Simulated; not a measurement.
# Si6S6Hf6Cl2B2N2H10, PBE: a self-consistent calculation at fixed positions

Program: an electronic-structure code (development build), plane waves with its own PAW datasets. The cell is a stack of two films. It was generated, and needn't be a real material.

## Input

Lengths are in Å, energies in eV and positions fractional. Keys for the starting density, mixing and convergence are left out.

```yaml
crystal:
  lattice:
    - [3.951294, -0.004238, 0.002]
    - [-0.008638, 8.039594, -0.001505]
    - [0.007331, -0.002707, 14.43171]
  atoms:
    - { symbol: Si, position: [0.492439, 0.586907, 0.149636] }
    - { symbol: Si, position: [0.501356, 0.582299, 0.362588] }
    - { symbol: Si, position: [0.507249, 0.575604, 0.570973] }
    - { symbol: Si, position: [0.978918, 0.569129, 0.048657] }
    - { symbol: Si, position: [0.995419, 0.576857, 0.26439] }
    - { symbol: Si, position: [0.984961, 0.565959, 0.464197] }
    - { symbol: S, position: [0.969677, 0.207652, 0.160808] }
    - { symbol: S, position: [0.995599, 0.195221, 0.36525] }
    - { symbol: S, position: [0.978807, 0.206621, 0.570636] }
    - { symbol: S, position: [0.467885, 0.980613, 0.053608] }
    - { symbol: S, position: [0.489073, 0.974888, 0.265619] }
    - { symbol: S, position: [0.496618, 0.975668, 0.4635] }
    - { symbol: Hf, position: [0.978895, 0.849121, 0.153805] }
    - { symbol: Hf, position: [0.018694, 0.863422, 0.356703] }
    - { symbol: Hf, position: [0.984599, 0.852097, 0.570086] }
    - { symbol: Hf, position: [0.463536, 0.326076, 0.059052] }
    - { symbol: Hf, position: [0.470096, 0.307984, 0.261328] }
    - { symbol: Hf, position: [0.494294, 0.310823, 0.468121] }
    - { symbol: Cl, position: [0.515074, 0.375939, 0.937961] }
    - { symbol: Cl, position: [0.134408, 0.898561, 0.698191] }
    - { symbol: B, position: [0.684173, 0.577722, 0.86098] }
    - { symbol: B, position: [0.930878, 0.07376, 0.764184] }
    - { symbol: "N", position: [0.934499, 0.516951, 0.785581] }
    - { symbol: "N", position: [0.74045, 0.987385, 0.853493] }
    - { symbol: H, position: [0.851781, 0.647673, 0.921257] }
    - { symbol: H, position: [0.822259, 0.125008, 0.709812] }
    - { symbol: H, position: [0.495903, 0.643137, 0.825349] }
    - { symbol: H, position: [0.145018, 0.134815, 0.801555] }
    - { symbol: H, position: [0.986378, 0.596373, 0.741946] }
    - { symbol: H, position: [0.636088, 0.100836, 0.885443] }
    - { symbol: H, position: [0.817176, 0.43905, 0.730733] }
    - { symbol: H, position: [0.847507, 0.934305, 0.904337] }
    - { symbol: H, position: [0.081526, 0.435951, 0.815969] }
    - { symbol: H, position: [0.590434, 0.928004, 0.822532] }
kpoints:
  mp_grid: { grid: [5, 3, 2], shift: [0.5, 0.0, 0.5] }
magnetization:
  spin_polarized: false
scf:
  occupations: { method: cold, width: 0.0811 }
  lower_state_search: "off"
hamiltonian:
  pseudopotentials: { kind: paw }
  xc: pbe
basis:
  ecutwfc: 420
```

## Result

- Free energy: -106956.6092 eV per cell, -3145.7826 eV per atom (its zero depends on the PAW datasets)
- Energy extrapolated to zero smearing: -106956.6068 eV per cell
- Valence electrons: 256
- k-points at the start of the run: 15
- Spin: not polarised

Electrons near each atom are the smooth valence density's integral over a sphere (radii in Å: Si 1.40, S 1.32, Hf 1.40, Cl 1.28, B 1.15, N 1.02, H 0.66). The spheres may overlap, only waves up to 11 Å⁻¹ are summed, and the values aren't ionic charges.

| Atom | Electrons |
|---|---|
| Si 1 | 3.73 |
| Si 2 | 3.76 |
| Si 3 | 3.33 |
| Si 4 | 3.46 |
| Si 5 | 3.69 |
| Si 6 | 3.66 |
| S 7 | 5.54 |
| S 8 | 5.58 |
| S 9 | 5.39 |
| S 10 | 5.36 |
| S 11 | 5.59 |
| S 12 | 5.49 |
| Hf 13 | 24.01 |
| Hf 14 | 24.22 |
| Hf 15 | 24.49 |
| Hf 16 | 25.23 |
| Hf 17 | 24.23 |
| Hf 18 | 24.18 |
| Cl 19 | 7.53 |
| Cl 20 | 6.90 |
| B 21 | 3.73 |
| B 22 | 3.91 |
| N 23 | 5.69 |
| N 24 | 5.70 |
| H 25 | 0.78 |
| H 26 | 0.99 |
| H 27 | 0.93 |
| H 28 | 0.88 |
| H 29 | 1.15 |
| H 30 | 0.80 |
| H 31 | 0.79 |
| H 32 | 1.08 |
| H 33 | 1.03 |
| H 34 | 1.26 |

Long-wave Fourier components of the smooth valence density, as its integral over the cell times exp(-iG·r), in electrons:

| h k l | d, Å | Re | Im |
|---|---|---|---|
| 0 0 1 | 14.432 | -24.4 | -64.8 |
| 0 1 0 | 8.040 | 19.0 | -12.6 |
| 0 0 2 | 7.216 | 11.5 | -12.6 |
| 0 1 -1 | 7.024 | -4.26 | -10.6 |
| 0 1 1 | 7.022 | -34.0 | -16.8 |
| 0 1 -2 | 5.371 | -22.1 | -6.75 |
| 0 1 2 | 5.369 | 1.51 | -23.7 |
| 0 0 3 | 4.811 | -17.7 | -7.60 |
| 0 1 -3 | 4.129 | 9.55 | -7.62 |
| 0 1 3 | 4.127 | -9.97 | 3.98 |
| 0 2 0 | 4.020 | -35.3 | 93.7 |
| 1 0 0 | 3.951 | 4.54 | 1.31 |
| 0 2 -1 | 3.873 | -25.8 | -47.3 |
| 0 2 1 | 3.872 | 52.8 | 20.5 |

This state isn't known to be the ground state.
